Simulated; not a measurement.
# Ru3Zr3Si3, LDA with spin-orbit coupling: a self-consistent calculation at fixed positions

Program: an electronic-structure code (development build), plane waves with its own PAW datasets. The cell is strained, with displaced atoms. It was generated, and needn't be a real material.

## Input

Lengths are in Å, energies in eV and positions fractional. Keys for the starting density, mixing and convergence are left out.

```yaml
crystal:
  lattice:
    - [3.297091, 5.590414, 0.042084]
    - [-3.285503, 5.583724, -0.051612]
    - [0.051471, -0.003022, 3.680339]
  atoms:
    - { symbol: Ru, position: [0.249311, 0.748416, 0.99143] }
    - { symbol: Ru, position: [0.752668, 0.000599, 0.001116] }
    - { symbol: Ru, position: [0.999866, 0.242795, 0.005247] }
    - { symbol: Zr, position: [0.578287, 0.422775, 0.516339] }
    - { symbol: Zr, position: [0.412243, 0.006858, 0.495793] }
    - { symbol: Zr, position: [0.005196, 0.587493, 0.485373] }
    - { symbol: Si, position: [0.003545, 0.004835, 0.507693] }
    - { symbol: Si, position: [0.334422, 0.333313, 0.976342] }
    - { symbol: Si, position: [0.657501, 0.668167, 0.999803] }
kpoints:
  mp_grid: { grid: [3, 3, 5], shift: [0.5, 0.0, 0.5] }
magnetization:
  noncollinear: true
  spin_orbit: true
scf:
  occupations: { method: fermi_dirac }
hamiltonian:
  pseudopotentials: { kind: paw_fr }
  xc: lda
basis:
  ecutwfc: 420
```

## Result

- Free energy: -31348.7679 eV per cell, -3483.1964 eV per atom (its zero depends on the PAW datasets)
- Energy extrapolated to zero smearing: -31348.7064 eV per cell
- Valence electrons: 96
- k-points at the start of the run: 23
- Spin: spinor wavefunctions, with every site's spin moment under 0.01 μB

Electrons near each atom are the smooth valence density's integral over a sphere (radii in Å: Ru 1.40, Zr 1.40, Si 1.40). The spheres may overlap, only waves up to 11 Å⁻¹ are summed, and the values aren't ionic charges.

| Atom | Electrons |
|---|---|
| Ru 1 | 15.54 |
| Ru 2 | 15.47 |
| Ru 3 | 15.51 |
| Zr 4 | 10.31 |
| Zr 5 | 10.29 |
| Zr 6 | 10.24 |
| Si 7 | 4.22 |
| Si 8 | 4.04 |
| Si 9 | 3.97 |

Long-wave Fourier components of the smooth valence density, as its integral over the cell times exp(-iG·r), in electrons:

| h k l | d, Å | Re | Im |
|---|---|---|---|
| 1 0 0 | 5.676 | 6.80 | -0.94 |
| 0 1 0 | 5.665 | 7.15 | 0.00 |
| 1 1 0 | 5.587 | 7.96 | 0.55 |
| 0 0 1 | 3.679 | 13.9 | 0.42 |
| 1 -1 0 | 3.290 | -13.1 | 8.74 |
| 2 1 0 | 3.244 | -13.4 | -7.83 |
| 1 2 0 | 3.239 | -15.0 | 7.97 |
| 0 1 -1 | 3.122 | 12.5 | 0.32 |
| 1 0 1 | 3.121 | 12.6 | -0.81 |
| 1 1 -1 | 3.075 | 12.7 | -1.89 |
| 1 1 1 | 3.070 | 12.3 | 1.59 |
| 1 0 -1 | 3.055 | 11.7 | 1.90 |
| 0 1 1 | 3.051 | 12.1 | -0.43 |
| 2 0 0 | 2.838 | 1.97 | 0.12 |

This state isn't known to be the ground state.
